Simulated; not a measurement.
# Sr2Sn4Ag4, r2SCAN: a self-consistent calculation at fixed positions

Program: an electronic-structure code (development build), plane waves with its own PAW datasets. The cell is strained, with displaced atoms. It was generated, and needn't be a real material.

## Input

Lengths are in Å, energies in eV and positions fractional. Keys for the starting density, mixing and convergence are left out.

```yaml
crystal:
  lattice:
    - [-2.184045, 2.312149, 5.909634]
    - [4.583115, 0.022055, 0.076826]
    - [0.04411, 9.296321, -0.001439]
  atoms:
    - { symbol: Sr, position: [0.006911, 0.002745, 0.000377] }
    - { symbol: Sr, position: [0.988787, 0.017622, 0.501891] }
    - { symbol: Sn, position: [0.72057, 0.37571, 0.328399] }
    - { symbol: Sn, position: [0.760954, 0.345587, 0.816988] }
    - { symbol: Sn, position: [0.247182, 0.607789, 0.20517] }
    - { symbol: Sn, position: [0.232011, 0.658878, 0.702555] }
    - { symbol: Ag, position: [0.538964, 0.233561, 0.633245] }
    - { symbol: Ag, position: [0.499486, 0.250866, 0.129278] }
    - { symbol: Ag, position: [0.495703, 0.760767, 0.850735] }
    - { symbol: Ag, position: [0.528114, 0.726337, 0.359096] }
kpoints:
  mp_grid: { grid: [3, 4, 2], shift: [0.5, 0.0, 0.5] }
magnetization:
  spin_polarized: false
scf:
  occupations: { method: fermi_dirac }
  lower_state_search: "off"
hamiltonian:
  pseudopotentials: { kind: paw }
  xc: r2scan
basis:
  ecutwfc: 500
```

## Result

- Free energy: -61682.7676 eV per cell, -6168.2768 eV per atom (its zero depends on the PAW datasets)
- Energy extrapolated to zero smearing: -61682.7123 eV per cell
- Valence electrons: 152
- k-points at the start of the run: 12
- Spin: not polarised

Electrons near each atom are the smooth valence density's integral over a sphere (radii in Å: Sr 1.40, Sn 1.40, Ag 1.40). The spheres may overlap, only waves up to 11 Å⁻¹ are summed, and the values aren't ionic charges.

| Atom | Electrons |
|---|---|
| Sr 1 | 7.98 |
| Sr 2 | 8.00 |
| Sn 3 | 12.52 |
| Sn 4 | 12.41 |
| Sn 5 | 12.32 |
| Sn 6 | 12.37 |
| Ag 7 | 18.22 |
| Ag 8 | 18.17 |
| Ag 9 | 18.19 |
| Ag 10 | 18.31 |

Long-wave Fourier components of the smooth valence density, as its integral over the cell times exp(-iG·r), in electrons:

| h k l | d, Å | Re | Im |
|---|---|---|---|
| 0 0 1 | 8.660 | -1.45 | 1.32 |
| 1 0 1 | 6.030 | -0.16 | -3.20 |
| 1 0 0 | 5.946 | -51.3 | 6.64 |
| 0 0 2 | 4.330 | -27.7 | 3.96 |
| 1 0 2 | 4.328 | -4.17 | 2.92 |
| 0 1 0 | 4.323 | -14.1 | -1.62 |
| 1 0 -1 | 4.236 | 1.75 | -8.41 |
| 1 -1 0 | 4.228 | -19.8 | -0.24 |
| 0 1 1 | 4.085 | 0.34 | 6.20 |
| 1 -1 1 | 4.014 | -1.27 | -13.7 |
| 0 1 -1 | 3.682 | 2.40 | -7.92 |
| 1 -1 -1 | 3.616 | 0.69 | 13.7 |
| 0 1 2 | 3.278 | -8.42 | -12.9 |
| 1 -1 2 | 3.247 | -7.15 | -0.69 |

This state isn't known to be the ground state.
